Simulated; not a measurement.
# RbCsBr2F8, r2SCAN: a self-consistent calculation at fixed positions

Program: an electronic-structure code (development build), plane waves with its own PAW datasets. The cell is a crystal's, with a point defect. It was generated, and needn't be a real material.

## Input

Lengths are in Å, energies in eV and positions fractional. Keys for the starting density, mixing and convergence are left out.

```yaml
crystal:
  lattice:
    - [-0.021554, 6.683849, 0.016636]
    - [5.43054, -0.017485, -0.008452]
    - [2.713898, 3.318164, -6.043604]
  atoms:
    - { symbol: Rb, position: [0.211514, 0.220313, 0.559605] }
    - { symbol: Cs, position: [0.789733, 0.786672, 0.432702] }
    - { symbol: Br, position: [0.502892, 0.999761, 0.999268] }
    - { symbol: Br, position: [0.002035, 0.507338, 0.00664] }
    - { symbol: F, position: [0.341974, 0.835808, 0.315099] }
    - { symbol: F, position: [0.656108, 0.165566, 0.673207] }
    - { symbol: F, position: [0.298489, 0.60878, 0.772548] }
    - { symbol: F, position: [0.923178, 0.605699, 0.79147] }
    - { symbol: F, position: [0.699547, 0.373485, 0.227139] }
    - { symbol: F, position: [0.083433, 0.384111, 0.211935] }
    - { symbol: F, position: [0.788798, 0.984077, 0.993065] }
    - { symbol: F, position: [0.24143, 0.010325, 0.992552] }
kpoints:
  mp_grid: { grid: [3, 4, 3], shift: [0.5, 0.5, 0.5] }
magnetization:
  spin_polarized: false
scf:
  occupations: { method: methfessel_paxton, width: 0.232 }
  lower_state_search: "off"
hamiltonian:
  pseudopotentials: { kind: paw }
  xc: r2scan
total_charge: -2
basis:
  ecutwfc: 500
```

## Result

- Free energy: -21010.6805 eV per cell, -1750.8900 eV per atom (its zero depends on the PAW datasets)
- Energy extrapolated to zero smearing: -21010.6600 eV per cell
- Valence electrons: 90
- k-points at the start of the run: 18
- Spin: not polarised

Electrons near each atom are the smooth valence density's integral over a sphere (radii in Å: Rb 1.40, Cs 1.40, Br 1.40, F 0.96). The spheres may overlap, only waves up to 11 Å⁻¹ are summed, and the values aren't ionic charges.

| Atom | Electrons |
|---|---|
| Rb 1 | 7.48 |
| Cs 2 | 6.75 |
| Br 3 | 7.16 |
| Br 4 | 7.63 |
| F 5 | 6.78 |
| F 6 | 6.76 |
| F 7 | 6.78 |
| F 8 | 6.80 |
| F 9 | 6.78 |
| F 10 | 6.83 |
| F 11 | 6.76 |
| F 12 | 6.81 |

Long-wave Fourier components of the smooth valence density, as its integral over the cell times exp(-iG·r), in electrons:

| h k l | d, Å | Re | Im |
|---|---|---|---|
| 0 0 1 | 6.048 | 11.0 | 0.08 |
| 1 0 0 | 5.862 | 5.21 | -0.90 |
| 1 0 1 | 5.838 | 5.72 | 0.20 |
| 0 1 1 | 4.960 | 2.05 | 1.35 |
| 0 1 0 | 4.948 | 2.65 | -1.14 |
| 1 -1 0 | 4.228 | -17.2 | 0.25 |
| 1 1 1 | 4.201 | -19.4 | -0.30 |
| 1 -1 -1 | 3.474 | -8.96 | -1.02 |
| 1 0 -1 | 3.460 | 4.59 | 0.47 |
| 1 -1 1 | 3.456 | -8.23 | 0.16 |
| 1 1 0 | 3.452 | -9.63 | 0.53 |
| 1 1 2 | 3.449 | -11.3 | 0.24 |
| 1 0 2 | 3.445 | 3.94 | 0.12 |
| 2 0 1 | 3.342 | -0.24 | 2.36 |

This state isn't known to be the ground state.
